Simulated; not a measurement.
# HfH2, PBE: a self-consistent calculation at fixed positions

Program: an electronic-structure code (development build), plane waves with its own PAW datasets. The cell is a known structure type with other elements put in, at an estimated volume. It was generated, and needn't be a real material.

## Input

Lengths are in Å, energies in eV and positions fractional. Keys for the starting density, mixing and convergence are left out.

```yaml
crystal:
  lattice:
    - [-1.83266, 1.83266, 2.316857]
    - [1.83266, -1.83266, 2.316857]
    - [1.83266, 1.83266, -2.316857]
  atoms:
    - { symbol: Hf, position: [0.0, 0.0, 0.0] }
    - { symbol: H, position: [0.75, 0.25, 0.5] }
    - { symbol: H, position: [0.25, 0.75, 0.5] }
kpoints:
  mp_grid: { grid: [6, 6, 7], shift: [0.0, 0.0, 0.5] }
magnetization:
  spin_polarized: false
scf:
  occupations: { method: gaussian, width: 0.03 }
  lower_state_search: "off"
hamiltonian:
  pseudopotentials: { kind: paw }
  xc: pbe
basis:
  ecutwfc: 420
```

## Result

- Free energy: -15754.2112 eV per cell, -5251.4037 eV per atom (its zero depends on the PAW datasets)
- Energy extrapolated to zero smearing: -15754.2111 eV per cell
- Valence electrons: 28
- k-points at the start of the run: 76
- Spin: not polarised

Electrons near each atom are the smooth valence density's integral over a sphere (radii in Å: Hf 1.40, H 0.66). The spheres may overlap, only waves up to 11 Å⁻¹ are summed, and the values aren't ionic charges.

| Atom | Electrons |
|---|---|
| Hf 1 | 23.85 |
| H 2 | 0.68 |
| H 3 | 0.68 |

Long-wave Fourier components of the smooth valence density, as its integral over the cell times exp(-iG·r), in electrons:

| h k l | d, Å | Re | Im |
|---|---|---|---|
| 1 0 -1 | 2.875 | 16.8 | 0.00 |
| 0 1 0 | 2.875 | 16.8 | 0.00 |
| 0 1 -1 | 2.875 | 16.8 | 0.00 |
| 1 0 0 | 2.875 | 16.8 | 0.00 |
| 1 -1 0 | 2.592 | 14.4 | 0.00 |
| 0 0 1 | 2.592 | 14.4 | 0.00 |
| 1 1 -1 | 2.317 | 13.1 | 0.00 |
| 1 -1 -1 | 1.833 | 11.6 | 0.00 |
| 1 -1 1 | 1.833 | 11.6 | 0.00 |
| 0 2 -1 | 1.727 | 10.7 | 0.00 |
| 1 1 0 | 1.727 | 10.7 | 0.00 |
| 1 1 -2 | 1.727 | 10.7 | 0.00 |
| 2 0 -1 | 1.727 | 10.7 | 0.00 |
| 0 1 1 | 1.545 | 8.30 | 0.00 |

This state isn't known to be the ground state.
